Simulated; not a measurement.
# Mg3Ce, PBE: a self-consistent calculation at fixed positions

Program: an electronic-structure code (development build), plane waves with its own PAW datasets. The cell is strained, with displaced atoms. It was generated, and needn't be a real material.

## Input

Lengths are in Å, energies in eV and positions fractional. Keys for the starting density, mixing and convergence are left out.

```yaml
crystal:
  lattice:
    - [-0.010885, 3.812866, 3.878846]
    - [3.736703, 0.048611, 3.81935]
    - [3.757425, 3.774092, 0.027889]
  atoms:
    - { symbol: Mg, position: [0.25912, 0.226108, 0.244837] }
    - { symbol: Mg, position: [0.740197, 0.732788, 0.798199] }
    - { symbol: Mg, position: [0.510691, 0.513411, 0.492513] }
    - { symbol: Ce, position: [0.017813, 0.982782, 0.024311] }
kpoints:
  mp_grid: { grid: [4, 4, 4], shift: [0.5, 0.5, 0.5] }
magnetization:
  spin_polarized: false
scf:
  occupations: { method: fermi_dirac }
  lower_state_search: "off"
hamiltonian:
  pseudopotentials: { kind: paw }
  xc: pbe
basis:
  ecutwfc: 420
```

## Result

- Free energy: -12347.0201 eV per cell, -3086.7550 eV per atom (its zero depends on the PAW datasets)
- Energy extrapolated to zero smearing: -12346.8644 eV per cell
- Valence electrons: 42
- k-points at the start of the run: 32
- Spin: not polarised

Electrons near each atom are the smooth valence density's integral over a sphere (radii in Å: Mg 1.40, Ce 1.40). The spheres may overlap, only waves up to 11 Å⁻¹ are summed, and the values aren't ionic charges.

| Atom | Electrons |
|---|---|
| Mg 1 | 8.91 |
| Mg 2 | 8.90 |
| Mg 3 | 8.81 |
| Ce 4 | 9.33 |

Long-wave Fourier components of the smooth valence density, as its integral over the cell times exp(-iG·r), in electrons:

| h k l | d, Å | Re | Im |
|---|---|---|---|
| 1 0 0 | 4.412 | -1.89 | -0.28 |
| 1 1 1 | 4.395 | -3.08 | -0.29 |
| 0 0 1 | 4.353 | 1.71 | -1.88 |
| 0 1 0 | 4.321 | -0.65 | 1.52 |
| 1 1 0 | 3.834 | -1.42 | -3.28 |
| 1 0 1 | 3.768 | -1.56 | 0.26 |
| 0 1 1 | 3.752 | -1.32 | -0.48 |
| 2 1 1 | 2.719 | 23.7 | -2.16 |
| 1 0 -1 | 2.693 | 23.3 | 1.17 |
| 1 2 1 | 2.671 | 23.3 | 0.22 |
| 1 1 2 | 2.663 | 22.7 | -3.25 |
| 0 1 -1 | 2.657 | 22.8 | 3.50 |
| 1 -1 0 | 2.655 | 23.4 | -2.35 |
| 2 1 0 | 2.324 | -2.20 | 1.22 |

This state isn't known to be the ground state.
